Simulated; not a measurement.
# CdIn2Si4, LDA: a self-consistent calculation at fixed positions

Program: an electronic-structure code (development build), plane waves with its own PAW datasets. The cell is a known structure type with other elements put in, at an estimated volume. It was generated, and needn't be a real material.

## Input

Lengths are in Å, energies in eV and positions fractional. Keys for the starting density, mixing and convergence are left out.

```yaml
crystal:
  lattice:
    - [0.0, 5.472228, 0.0]
    - [5.472228, 0.0, 0.0]
    - [2.736114, 2.736114, -5.468259]
  atoms:
    - { symbol: Cd, position: [0.0, 0.0, 0.0] }
    - { symbol: In, position: [0.5, 0.5, 0.0] }
    - { symbol: In, position: [0.75, 0.25, 0.5] }
    - { symbol: Si, position: [0.37, 0.39, 0.74] }
    - { symbol: Si, position: [0.61, 0.11, 0.26] }
    - { symbol: Si, position: [0.89, 0.87, 0.74] }
    - { symbol: Si, position: [0.13, 0.63, 0.26] }
kpoints:
  mp_grid: { grid: [4, 4, 4], shift: [0.0, 0.0, 0.5] }
magnetization:
  spin_polarized: false
scf:
  occupations: { method: fermi_dirac }
  lower_state_search: "off"
hamiltonian:
  pseudopotentials: { kind: paw }
  xc: lda
basis:
  ecutwfc: 420
```

## Result

- Free energy: -21459.2820 eV per cell, -3065.6117 eV per atom (its zero depends on the PAW datasets)
- Energy extrapolated to zero smearing: -21459.2160 eV per cell
- Valence electrons: 62
- k-points at the start of the run: 12
- Spin: not polarised

Electrons near each atom are the smooth valence density's integral over a sphere (radii in Å: Cd 1.40, In 1.40, Si 1.40). The spheres may overlap, only waves up to 11 Å⁻¹ are summed, and the values aren't ionic charges.

| Atom | Electrons |
|---|---|
| Cd 1 | 19.20 |
| In 2 | 11.98 |
| In 3 | 11.99 |
| Si 4 | 3.30 |
| Si 5 | 3.30 |
| Si 6 | 3.30 |
| Si 7 | 3.30 |

Long-wave Fourier components of the smooth valence density, as its integral over the cell times exp(-iG·r), in electrons:

| h k l | d, Å | Re | Im |
|---|---|---|---|
| 0 0 1 | 5.468 | 16.8 | 0.00 |
| 0 1 0 | 4.894 | 6.62 | -9.88 |
| 0 1 1 | 4.894 | 6.62 | 9.88 |
| 1 0 0 | 4.894 | 6.62 | 9.88 |
| 1 0 1 | 4.894 | 6.62 | -9.88 |
| 1 1 1 | 3.869 | 15.5 | 0.00 |
| 1 -1 0 | 3.869 | 15.5 | 0.00 |
| 1 1 0 | 3.159 | 29.7 | 4.71 |
| 1 1 2 | 3.159 | 29.7 | -4.71 |
| 1 -1 1 | 3.159 | 29.7 | 4.71 |
| 1 -1 -1 | 3.159 | 29.7 | -4.71 |
| 0 1 2 | 3.034 | 5.87 | -7.84 |
| 0 1 -1 | 3.034 | 5.87 | 7.84 |
| 1 0 2 | 3.034 | 5.87 | 7.84 |

This state isn't known to be the ground state.
